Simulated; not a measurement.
# GeP, r2SCAN: a self-consistent calculation at fixed positions

Program: an electronic-structure code (development build), plane waves with its own PAW datasets. The cell is a known structure type with other elements put in, then strained and with its atoms displaced. It was generated, and needn't be a real material.

## Input

Lengths are in Å, energies in eV and positions fractional. Keys for the starting density, mixing and convergence are left out.

```yaml
crystal:
  lattice:
    - [-0.012071, 2.631104, 2.636383]
    - [2.573146, 0.051294, 2.573019]
    - [2.577487, 2.572081, 0.046952]
  atoms:
    - { symbol: Ge, position: [0.896622, 0.997644, 0.964508] }
    - { symbol: P, position: [0.503142, 0.480224, 0.512291] }
kpoints:
  mp_grid: { grid: [6, 6, 6], shift: [0.5, 0.5, 0.5] }
magnetization:
  spin_polarized: false
scf:
  occupations: { method: fermi_dirac, width: 0.0197 }
  lower_state_search: "off"
hamiltonian:
  pseudopotentials: { kind: paw }
  xc: r2scan
basis:
  ecutwfc: 500
```

## Result

- Free energy: -5061.5397 eV per cell, -2530.7698 eV per atom (its zero depends on the PAW datasets)
- Energy extrapolated to zero smearing: -5061.5393 eV per cell
- Valence electrons: 19
- k-points at the start of the run: 108
- Spin: not polarised

Electrons near each atom are the smooth valence density's integral over a sphere (radii in Å: Ge 1.40, P 1.39). The spheres may overlap, only waves up to 11 Å⁻¹ are summed, and the values aren't ionic charges.

| Atom | Electrons |
|---|---|
| Ge 1 | 13.14 |
| P 2 | 4.74 |

Long-wave Fourier components of the smooth valence density, as the integral over the cell of the density times exp(-iG·r), in electrons:

| h k l | d, Å | Re | Im |
|---|---|---|---|
| 1 0 0 | 3.030 | 5.90 | 5.91 |
| 1 1 1 | 3.011 | 4.33 | 7.45 |
| 0 0 1 | 2.939 | 7.59 | 2.24 |
| 0 1 0 | 2.932 | 7.83 | -0.08 |
| 0 1 1 | 2.581 | 9.76 | 2.13 |
| 1 1 0 | 2.579 | 8.12 | 5.54 |
| 1 0 1 | 2.574 | 6.84 | 6.58 |
| 2 1 1 | 1.862 | 0.31 | 6.83 |
| 1 0 -1 | 1.830 | 6.23 | 2.81 |
| 1 -1 0 | 1.825 | 5.47 | 3.98 |
| 1 1 2 | 1.820 | 3.03 | 6.02 |
| 1 2 1 | 1.819 | 4.23 | 5.31 |
| 0 1 -1 | 1.784 | 6.44 | -1.36 |
| 2 1 0 | 1.577 | 1.64 | 5.76 |

This state isn't known to be the ground state.
